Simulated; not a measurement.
# O4Zr2, r2SCAN: a self-consistent calculation at fixed positions

Program: an electronic-structure code (development build), plane waves with its own PAW datasets. The cell is strained, with displaced atoms. It was generated, and needn't be a real material.

## Input

Lengths are in Å, energies in eV and positions fractional. Keys for the starting density, mixing and convergence are left out.

```yaml
crystal:
  lattice:
    - [3.48844379, 0.09237817, -0.03971755]
    - [0.09237817, 3.68399697, -0.00821918]
    - [-0.05730245, -0.01185821, 5.22855497]
  atoms:
    - { symbol: O, position: [0.99865406, 0.51293367, 0.05801338] }
    - { symbol: O, position: [0.97121448, 0.48602076, 0.56367513] }
    - { symbol: O, position: [0.46617504, 0.0231033, 0.4306606] }
    - { symbol: O, position: [0.47926821, 0.0098819, 0.95463918] }
    - { symbol: Zr, position: [0.02919001, 0.98262888, 0.00952714] }
    - { symbol: Zr, position: [0.51032016, 0.5074195, 0.48388471] }
kpoints:
  mp_grid: { grid: [5, 5, 4], shift: [0.0, 0.5, 0.5] }
magnetization:
  spin_polarized: false
scf:
  occupations: { method: fermi_dirac, width: 0.0983 }
  lower_state_search: "off"
hamiltonian:
  pseudopotentials: { kind: paw }
  xc: r2scan
basis:
  ecutwfc: 500
```

## Result

- Free energy: -10665.8424 eV per cell, -1777.6404 eV per atom (its zero depends on the PAW datasets)
- Energy extrapolated to zero smearing: -10665.8424 eV per cell
- Valence electrons: 48
- k-points at the start of the run: 50
- Spin: not polarised

Electrons near each atom are the smooth valence density's integral over a sphere (radii in Å: O 0.95, Zr 1.40). The spheres may overlap, only waves up to 11 Å⁻¹ are summed, and the values aren't ionic charges.

| Atom | Electrons |
|---|---|
| O 1 | 6.00 |
| O 2 | 6.14 |
| O 3 | 5.98 |
| O 4 | 6.21 |
| Zr 5 | 12.32 |
| Zr 6 | 11.99 |

Long-wave Fourier components of the smooth valence density, as its integral over the cell times exp(-iG·r), in electrons:

| h k l | d, Å | Re | Im |
|---|---|---|---|
| 0 0 1 | 5.228 | 0.44 | -2.11 |
| 0 1 0 | 3.680 | -0.04 | 0.04 |
| 1 0 0 | 3.484 | -0.01 | -1.57 |
| 0 1 -1 | 3.014 | 11.9 | 1.96 |
| 0 1 1 | 3.004 | 12.2 | 0.91 |
| 1 0 -1 | 2.929 | 11.8 | -2.81 |
| 1 0 1 | 2.870 | 10.4 | -0.88 |
| 0 0 2 | 2.614 | 22.6 | 0.10 |
| 1 1 0 | 2.598 | -6.62 | -2.28 |
| 1 -1 0 | 2.468 | -6.47 | -4.30 |
| 1 1 -1 | 2.344 | -0.77 | 1.60 |
| 1 1 1 | 2.309 | 0.10 | 1.03 |
| 1 -1 -1 | 2.243 | -0.15 | -0.24 |
| 1 -1 1 | 2.220 | -0.87 | -0.94 |

This state isn't known to be the ground state.
